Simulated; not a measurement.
# HfLi2F6, r2SCAN: a self-consistent calculation at fixed positions

Program: an electronic-structure code (development build), plane waves with its own PAW datasets. The cell matches entry 4331655 of the Crystallography Open Database, at 1.014 times its volume per atom.

## Input

Lengths are in Å, energies in eV and positions fractional. Keys for the starting density, mixing and convergence are left out.

```yaml
crystal:
  lattice:
    - [2.499307, 4.328924, 0.0]
    - [-2.499307, 4.328924, 0.0]
    - [0.0, 0.0, 4.667135]
  atoms:
    - { symbol: Hf, position: [0.0, 0.0, 0.0] }
    - { symbol: Li, position: [0.3333, 0.3334, 0.5] }
    - { symbol: Li, position: [0.6667, 0.6666, 0.5] }
    - { symbol: F, position: [0.0, 0.3278, 0.2554] }
    - { symbol: F, position: [0.6722, 0.0, 0.2554] }
    - { symbol: F, position: [0.3278, 0.6722, 0.2554] }
    - { symbol: F, position: [0.6722, 0.3278, 0.7446] }
    - { symbol: F, position: [0.3278, 0.0, 0.7446] }
    - { symbol: F, position: [0.0, 0.6722, 0.7446] }
kpoints:
  mp_grid: { grid: [4, 4, 4], shift: [0.0, 0.0, 0.5] }
magnetization:
  spin_polarized: false
scf:
  occupations: { method: fermi_dirac }
  lower_state_search: "off"
hamiltonian:
  pseudopotentials: { kind: paw }
  xc: r2scan
basis:
  ecutwfc: 500
```

## Result

- Free energy: -21017.8443 eV per cell, -2335.3160 eV per atom (its zero depends on the PAW datasets)
- Energy extrapolated to zero smearing: -21017.8443 eV per cell
- Valence electrons: 74
- k-points at the start of the run: 20
- Spin: not polarised

Electrons near each atom are the smooth valence density's integral over a sphere (radii in Å: Hf 1.40, Li 1.40, F 0.96). The spheres may overlap, only waves up to 11 Å⁻¹ are summed, and the values aren't ionic charges.

| Atom | Electrons |
|---|---|
| Hf 1 | 24.29 |
| Li 2 | 3.37 |
| Li 3 | 3.37 |
| F 4 | 6.78 |
| F 5 | 6.78 |
| F 6 | 6.78 |
| F 7 | 6.78 |
| F 8 | 6.78 |
| F 9 | 6.78 |

Long-wave Fourier components of the smooth valence density, as its integral over the cell times exp(-iG·r), in electrons:

| h k l | d, Å | Re | Im |
|---|---|---|---|
| 0 0 1 | 4.667 | 15.4 | 0.00 |
| 0 1 0 | 4.329 | 19.2 | 0.00 |
| 1 0 0 | 4.329 | 19.2 | 0.00 |
| 1 1 0 | 4.329 | 19.2 | 0.00 |
| 0 1 1 | 3.174 | 19.7 | 0.00 |
| 0 1 -1 | 3.174 | 19.7 | 0.00 |
| 1 0 1 | 3.174 | 19.7 | 0.00 |
| 1 0 -1 | 3.174 | 19.7 | 0.00 |
| 1 1 1 | 3.174 | 19.7 | 0.00 |
| 1 1 -1 | 3.174 | 19.7 | 0.00 |
| 1 2 0 | 2.499 | 3.84 | 0.00 |
| 1 -1 0 | 2.499 | 3.84 | 0.00 |
| 2 1 0 | 2.499 | 3.84 | 0.00 |
| 0 0 2 | 2.334 | -10.3 | 0.00 |

This state isn't known to be the ground state.
